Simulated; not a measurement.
# Au3, PBE: a self-consistent calculation at fixed positions

Program: an electronic-structure code (development build), plane waves with its own PAW datasets. The cell is a crystal's, with a point defect. It was generated, and needn't be a real material.

## Input

Lengths are in Å, energies in eV and positions fractional. Keys for the starting density, mixing and convergence are left out.

```yaml
crystal:
  lattice:
    - [-4.191036, 0.006498, -0.008302]
    - [0.008302, -0.028214, 4.138591]
    - [2.09317, 4.165519, 2.045232]
  atoms:
    - { symbol: Au, position: [0.98892, 0.993829, 0.990043] }
    - { symbol: Au, position: [0.530644, 0.482267, 0.022768] }
    - { symbol: Au, position: [0.757329, 0.73597, 0.530194] }
kpoints:
  mp_grid: { grid: [5, 5, 4], shift: [0.5, 0.5, 0.0] }
magnetization:
  spin_polarized: false
scf:
  occupations: { method: fermi_dirac }
  lower_state_search: "off"
hamiltonian:
  pseudopotentials: { kind: paw }
  xc: pbe
basis:
  ecutwfc: 420
```

## Result

- Free energy: -39447.2246 eV per cell, -13149.0749 eV per atom (its zero depends on the PAW datasets)
- Energy extrapolated to zero smearing: -39447.2070 eV per cell
- Valence electrons: 57
- k-points at the start of the run: 51
- Spin: not polarised

Electrons near each atom are the smooth valence density's integral over a sphere (radii in Å: Au 1.40). The spheres may overlap, only waves up to 11 Å⁻¹ are summed, and the values aren't ionic charges.

| Atom | Electrons |
|---|---|
| Au 1 | 17.68 |
| Au 2 | 17.67 |
| Au 3 | 17.69 |

Long-wave Fourier components of the smooth valence density, as its integral over the cell times exp(-iG·r), in electrons:

| h k l | d, Å | Re | Im |
|---|---|---|---|
| 0 0 1 | 4.183 | 14.7 | 1.60 |
| 1 0 0 | 3.752 | 0.85 | 17.3 |
| 1 0 -1 | 3.742 | 1.99 | -12.8 |
| 0 1 0 | 3.729 | -1.13 | 12.7 |
| 0 1 1 | 3.689 | -1.45 | -11.7 |
| 1 -1 -1 | 2.950 | 11.3 | -2.86 |
| 1 1 0 | 2.939 | 11.3 | -0.17 |
| 1 -1 0 | 2.425 | 27.5 | -3.76 |
| 1 1 -1 | 2.413 | 27.6 | 3.14 |
| 1 -1 -2 | 2.398 | 27.4 | 1.21 |
| 1 1 1 | 2.396 | 27.2 | -1.83 |
| 0 1 -1 | 2.327 | 2.73 | -11.0 |
| 1 0 1 | 2.325 | -1.66 | -4.49 |
| 1 0 -2 | 2.318 | -2.89 | 7.01 |

This state isn't known to be the ground state.
